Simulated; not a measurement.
# Br6Ti, r2SCAN +U with spin-orbit coupling: a self-consistent calculation at fixed positions

Program: an electronic-structure code (development build), plane waves with its own PAW datasets. The cell is a crystal's, with a point defect. It was generated, and needn't be a real material.

## Input

Lengths are in Å, energies in eV and positions fractional. Keys for the starting density, mixing and convergence are left out.

```yaml
crystal:
  lattice:
    - [6.523792, 0.017047, -0.001528]
    - [-3.247133, 5.703512, 0.038199]
    - [-3.25844, 1.936931, 6.131161]
  atoms:
    - { symbol: Br, position: [0.685897, 0.878961, 0.19188] }
    - { symbol: Br, position: [0.092929, 0.542406, 0.259589] }
    - { symbol: Br, position: [0.43674, 0.270239, 0.248356] }
    - { symbol: Br, position: [0.280824, 0.082648, 0.750033] }
    - { symbol: Br, position: [0.909047, 0.43375, 0.732753] }
    - { symbol: Br, position: [0.498279, 0.681709, 0.777564] }
    - { symbol: Ti, position: [0.303119, 0.650163, 0.018595], spin: 1, spin_axis: [-0.45204, 0.26871, 0.85056] }
kpoints:
  mp_grid: { grid: [4, 4, 3], shift: [0.0, 0.5, 0.0] }
magnetization:
  noncollinear: true
  spin_orbit: true
scf:
  occupations: { method: fermi_dirac, width: 0.0426 }
hamiltonian:
  pseudopotentials: { kind: paw_fr }
  xc: r2scan
  hubbard:
    projectors: all-electron-ortho-atomic
    sites: [{ species: Ti, l: d, u_eff: 3.38 }]
basis:
  ecutwfc: 500
```

## Result

- Free energy: -19242.1149 eV per cell, -2748.8736 eV per atom (its zero depends on the PAW datasets)
- Energy extrapolated to zero smearing: -19242.0983 eV per cell
- Valence electrons: 54
- k-points at the start of the run: 48
- Spin: spinor wavefunctions
- Total spin moment of the cell: about (0.8, -0.5, -1.6) μB

Electrons near each atom are the smooth valence density's integral over a sphere (radii in Å: Br 1.40, Ti 1.40). The spheres may overlap, only waves up to 11 Å⁻¹ are summed, and the values aren't ionic charges. The spin moments are the program's own, under a smooth weight round each atom that overlaps its neighbours', so an atom can show some of a neighbour's spin and they needn't add up to the total.

| Atom | Electrons | Spin moment (x, y, z), μB |
|---|---|---|
| Br 1 | 6.11 | 0.05, -0.04, -0.10 |
| Br 2 | 6.11 | 0.03, -0.02, -0.06 |
| Br 3 | 5.95 | 0.11, -0.07, -0.22 |
| Br 4 | 5.95 | 0.12, -0.07, -0.22 |
| Br 5 | 5.93 | 0.13, -0.07, -0.24 |
| Br 6 | 5.98 | 0.15, -0.09, -0.28 |
| Ti 7 | 10.91 | -0.04, 0.02, 0.07 |

Eigenvalues of the Hubbard occupation matrices (spin and orbital together):

- Ti 7 3d: 0.12 0.14 0.14 0.16 0.17 0.19 0.34 0.38 0.38 0.41

Long-wave Fourier components of the smooth valence density, as its integral over the cell times exp(-iG·r), in electrons:

| h k l | d, Å | Re | Im |
|---|---|---|---|
| 0 0 1 | 6.117 | 12.2 | -0.97 |
| 1 0 0 | 5.434 | -7.58 | -11.7 |
| 0 1 0 | 5.433 | -10.1 | 7.73 |
| 1 -1 -1 | 5.413 | -7.35 | 10.6 |
| 0 1 1 | 4.878 | -3.20 | 10.1 |
| 1 0 -1 | 4.815 | -6.12 | -8.24 |
| 1 -1 0 | 4.798 | -7.10 | 8.57 |
| 1 0 1 | 3.579 | -3.88 | -5.61 |
| 1 -1 -2 | 3.575 | -5.07 | 5.64 |
| 0 1 -1 | 3.554 | -3.86 | 7.41 |
| 1 1 0 | 3.296 | -1.41 | 0.85 |
| 1 -2 -1 | 3.281 | -0.07 | 1.93 |
| 2 -1 -1 | 3.262 | -3.93 | 1.60 |
| 0 1 2 | 3.107 | 0.28 | 5.79 |

This state isn't known to be the ground state.
